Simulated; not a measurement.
# K4Ag2As2, HSE06: a self-consistent calculation at fixed positions

Program: an electronic-structure code (development build), plane waves with its own PAW datasets. The cell is strained, with displaced atoms. It was generated, and needn't be a real material.

## Input

Lengths are in Å, energies in eV and positions fractional. Keys for the starting density, mixing and convergence are left out.

```yaml
crystal:
  lattice:
    - [4.926736, 3.805241, -0.008973]
    - [5.104582, -4.030244, 0.011048]
    - [-0.001247, 0.015218, -6.043751]
  atoms:
    - { symbol: K, position: [0.686295, 0.952685, 0.752252] }
    - { symbol: K, position: [0.316395, 0.018746, 0.237027] }
    - { symbol: K, position: [0.940706, 0.70247, 0.237299] }
    - { symbol: K, position: [0.043539, 0.293924, 0.769494] }
    - { symbol: Ag, position: [0.496079, 0.48923, 0.985714] }
    - { symbol: Ag, position: [0.540893, 0.489199, 0.505873] }
    - { symbol: As, position: [0.264661, 0.756235, 0.770891] }
    - { symbol: As, position: [0.77726, 0.251076, 0.246707] }
kpoints:
  mp_grid: { grid: [2, 2, 2], shift: [0, 0, 0] }
magnetization:
  spin_polarized: false
scf:
  occupations: { method: fermi_dirac }
hamiltonian:
  pseudopotentials: { kind: paw }
  xc: hse06
basis:
  ecutwfc: 420
```

## Result

The hybrid ran on the mesh above. Its free energy and density were then corrected to a 3×3×3 mesh, by adding the change that a PBE run showed between the two meshes.

- Free energy: -31059.9512 eV per cell, -3882.4939 eV per atom (its zero depends on the PAW datasets)
- Valence electrons: 104
- k-points at the start of the run: 8
- Spin: not polarised

Electrons near each atom are the smooth valence density's integral over a sphere (radii in Å: K 1.40, Ag 1.40, As 1.40). The spheres may overlap, only waves up to 11 Å⁻¹ are summed, and the values aren't ionic charges.

| Atom | Electrons |
|---|---|
| K 1 | 7.85 |
| K 2 | 7.85 |
| K 3 | 7.84 |
| K 4 | 7.84 |
| Ag 5 | 18.20 |
| Ag 6 | 18.14 |
| As 7 | 14.14 |
| As 8 | 14.12 |

Long-wave Fourier components of the smooth valence density, as the integral over the cell of the density times exp(-iG·r), in electrons:

| h k l | d, Å | Re | Im |
|---|---|---|---|
| 0 1 0 | 6.310 | -23.4 | -1.07 |
| 0 0 1 | 6.044 | 4.24 | 2.03 |
| 1 0 0 | 6.040 | -24.2 | 4.51 |
| 1 1 0 | 5.012 | 42.0 | -6.70 |
| 0 1 -1 | 4.374 | 15.2 | 2.53 |
| 0 1 1 | 4.355 | -14.4 | -0.42 |
| 1 0 1 | 4.280 | 16.8 | -11.0 |
| 1 0 -1 | 4.264 | -15.9 | -1.19 |
| 1 -1 0 | 3.915 | 3.19 | -2.54 |
| 1 1 -1 | 3.858 | 1.44 | 1.61 |
| 1 1 1 | 3.857 | 0.36 | 4.87 |
| 1 -1 1 | 3.293 | -21.1 | 5.97 |
| 1 -1 -1 | 3.278 | 18.8 | 1.48 |
| 0 2 0 | 3.155 | 5.88 | 6.03 |

This state isn't known to be the ground state.
